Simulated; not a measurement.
# Pr4Sn2S10, PBEsol: a self-consistent calculation at fixed positions

Program: an electronic-structure code (development build), plane waves with its own PAW datasets. The cell is strained, with displaced atoms. It was generated, and needn't be a real material.

## Input

Lengths are in Å, energies in eV and positions fractional. Keys for the starting density, mixing and convergence are left out.

```yaml
crystal:
  lattice:
    - [7.806331, -0.084831, 0.306087]
    - [-0.121662, 10.815001, 0.471951]
    - [0.15447, 0.166072, 3.763131]
  atoms:
    - { symbol: Pr, position: [0.422415, 0.172749, 0.496915] }
    - { symbol: Pr, position: [0.536217, 0.842563, 0.476418] }
    - { symbol: Pr, position: [0.939761, 0.328598, 0.492965] }
    - { symbol: Pr, position: [0.061607, 0.672254, 0.511286] }
    - { symbol: Sn, position: [0.99128, 0.997914, 0.015068] }
    - { symbol: Sn, position: [0.493763, 0.510379, 0.973756] }
    - { symbol: S, position: [0.794342, 0.075466, 0.55311] }
    - { symbol: S, position: [0.194344, 0.908107, 0.482801] }
    - { symbol: S, position: [0.315609, 0.415713, 0.504445] }
    - { symbol: S, position: [0.667177, 0.559166, 0.489613] }
    - { symbol: S, position: [0.166298, 0.178672, 0.007767] }
    - { symbol: S, position: [0.853849, 0.798574, 0.023014] }
    - { symbol: S, position: [0.661881, 0.298634, 0.979176] }
    - { symbol: S, position: [0.353247, 0.687928, 0.00437] }
    - { symbol: S, position: [0.504129, 0.992773, 0.97836] }
    - { symbol: S, position: [0.990663, 0.49832, 0.997452] }
kpoints:
  mp_grid: { grid: [3, 2, 5], shift: [0.5, 0.5, 0.5] }
magnetization:
  spin_polarized: false
scf:
  occupations: { method: gaussian, width: 0.1771 }
  lower_state_search: "off"
hamiltonian:
  pseudopotentials: { kind: paw }
  xc: pbesol
basis:
  ecutwfc: 420
```

## Result

- Free energy: -48132.9704 eV per cell, -3008.3107 eV per atom (its zero depends on the PAW datasets)
- Energy extrapolated to zero smearing: -48132.5071 eV per cell
- Valence electrons: 140
- k-points at the start of the run: 15
- Spin: not polarised

Electrons near each atom are the smooth valence density's integral over a sphere (radii in Å: Pr 1.40, Sn 1.40, S 1.32). The spheres may overlap, only waves up to 11 Å⁻¹ are summed, and the values aren't ionic charges.

| Atom | Electrons |
|---|---|
| Pr 1 | 10.51 |
| Pr 2 | 10.62 |
| Pr 3 | 10.50 |
| Pr 4 | 10.52 |
| Sn 5 | 12.43 |
| Sn 6 | 12.70 |
| S 7 | 5.34 |
| S 8 | 5.39 |
| S 9 | 5.40 |
| S 10 | 5.52 |
| S 11 | 5.48 |
| S 12 | 5.41 |
| S 13 | 5.37 |
| S 14 | 5.56 |
| S 15 | 5.60 |
| S 16 | 5.54 |

Long-wave Fourier components of the smooth valence density, as its integral over the cell times exp(-iG·r), in electrons:

| h k l | d, Å | Re | Im |
|---|---|---|---|
| 0 1 0 | 10.781 | 0.81 | 0.51 |
| 1 0 0 | 7.785 | -1.65 | -2.38 |
| 1 -1 0 | 6.396 | 4.02 | 0.24 |
| 1 1 0 | 6.231 | 7.15 | -0.66 |
| 0 2 0 | 5.390 | 8.59 | 0.21 |
| 1 -2 0 | 4.490 | 4.91 | 1.97 |
| 1 2 0 | 4.376 | -8.78 | 3.19 |
| 2 0 0 | 3.893 | 33.1 | 4.67 |
| 0 0 1 | 3.743 | -2.89 | 0.48 |
| 2 -1 0 | 3.694 | -9.81 | -3.93 |
| 0 1 1 | 3.638 | 1.80 | -0.85 |
| 2 1 0 | 3.630 | 7.98 | 4.92 |
| 0 3 0 | 3.594 | -1.49 | 3.55 |
| 1 0 1 | 3.486 | 0.26 | 0.55 |

This state isn't known to be the ground state.
